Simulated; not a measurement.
# W3Al6, r2SCAN: a self-consistent calculation at fixed positions

Program: an electronic-structure code (development build), plane waves with its own PAW datasets. The cell is strained, with displaced atoms. It was generated, and needn't be a real material.

## Input

Lengths are in Å, energies in eV and positions fractional. Keys for the starting density, mixing and convergence are left out.

```yaml
crystal:
  lattice:
    - [4.818412, 0.096311, -0.058004]
    - [-2.325798, 4.213406, 0.141241]
    - [-0.080797, 0.180531, 6.694471]
  atoms:
    - { symbol: W, position: [0.531574, 0.522237, 0.161155] }
    - { symbol: W, position: [0.996044, 0.509588, 0.834855] }
    - { symbol: W, position: [0.494024, 0.036291, 0.534665] }
    - { symbol: Al, position: [0.855626, 0.210167, 0.159423] }
    - { symbol: Al, position: [0.654379, 0.834357, 0.828877] }
    - { symbol: Al, position: [0.865295, 0.653078, 0.488062] }
    - { symbol: Al, position: [0.127193, 0.851133, 0.150564] }
    - { symbol: Al, position: [0.342208, 0.177964, 0.832787] }
    - { symbol: Al, position: [0.169891, 0.318543, 0.484162] }
kpoints:
  mp_grid: { grid: [4, 4, 3], shift: [0.5, 0.0, 0.5] }
magnetization:
  spin_polarized: false
scf:
  occupations: { method: fermi_dirac }
  lower_state_search: "off"
hamiltonian:
  pseudopotentials: { kind: paw }
  xc: r2scan
basis:
  ecutwfc: 500
```

## Result

- Free energy: -34432.6402 eV per cell, -3825.8489 eV per atom (its zero depends on the PAW datasets)
- Energy extrapolated to zero smearing: -34432.5441 eV per cell
- Valence electrons: 60
- k-points at the start of the run: 24
- Spin: not polarised

Electrons near each atom are the smooth valence density's integral over a sphere (radii in Å: W 1.40, Al 1.40). The spheres may overlap, only waves up to 11 Å⁻¹ are summed, and the values aren't ionic charges.

| Atom | Electrons |
|---|---|
| W 1 | 12.53 |
| W 2 | 12.53 |
| W 3 | 12.57 |
| Al 4 | 2.53 |
| Al 5 | 2.61 |
| Al 6 | 2.56 |
| Al 7 | 2.51 |
| Al 8 | 2.67 |
| Al 9 | 2.49 |

Long-wave Fourier components of the smooth valence density, as its integral over the cell times exp(-iG·r), in electrons:

| h k l | d, Å | Re | Im |
|---|---|---|---|
| 0 0 1 | 6.686 | 0.99 | 2.64 |
| 1 0 0 | 4.265 | -8.02 | 1.77 |
| 0 1 0 | 4.254 | -9.11 | -0.68 |
| 1 -1 0 | 4.119 | -8.16 | -4.49 |
| 0 1 1 | 3.680 | -15.0 | 4.99 |
| 1 0 1 | 3.603 | 9.09 | 12.4 |
| 1 0 -1 | 3.589 | 6.14 | -9.36 |
| 1 -1 -1 | 3.585 | 7.20 | 17.3 |
| 0 1 -1 | 3.505 | -16.3 | 0.92 |
| 1 -1 1 | 3.434 | 8.02 | -13.5 |
| 0 0 2 | 3.343 | 0.00 | -3.62 |
| 0 1 2 | 2.700 | 10.8 | -4.56 |
| 1 -1 -2 | 2.659 | -4.36 | 6.94 |
| 1 0 2 | 2.636 | -4.69 | 12.1 |

This state isn't known to be the ground state.
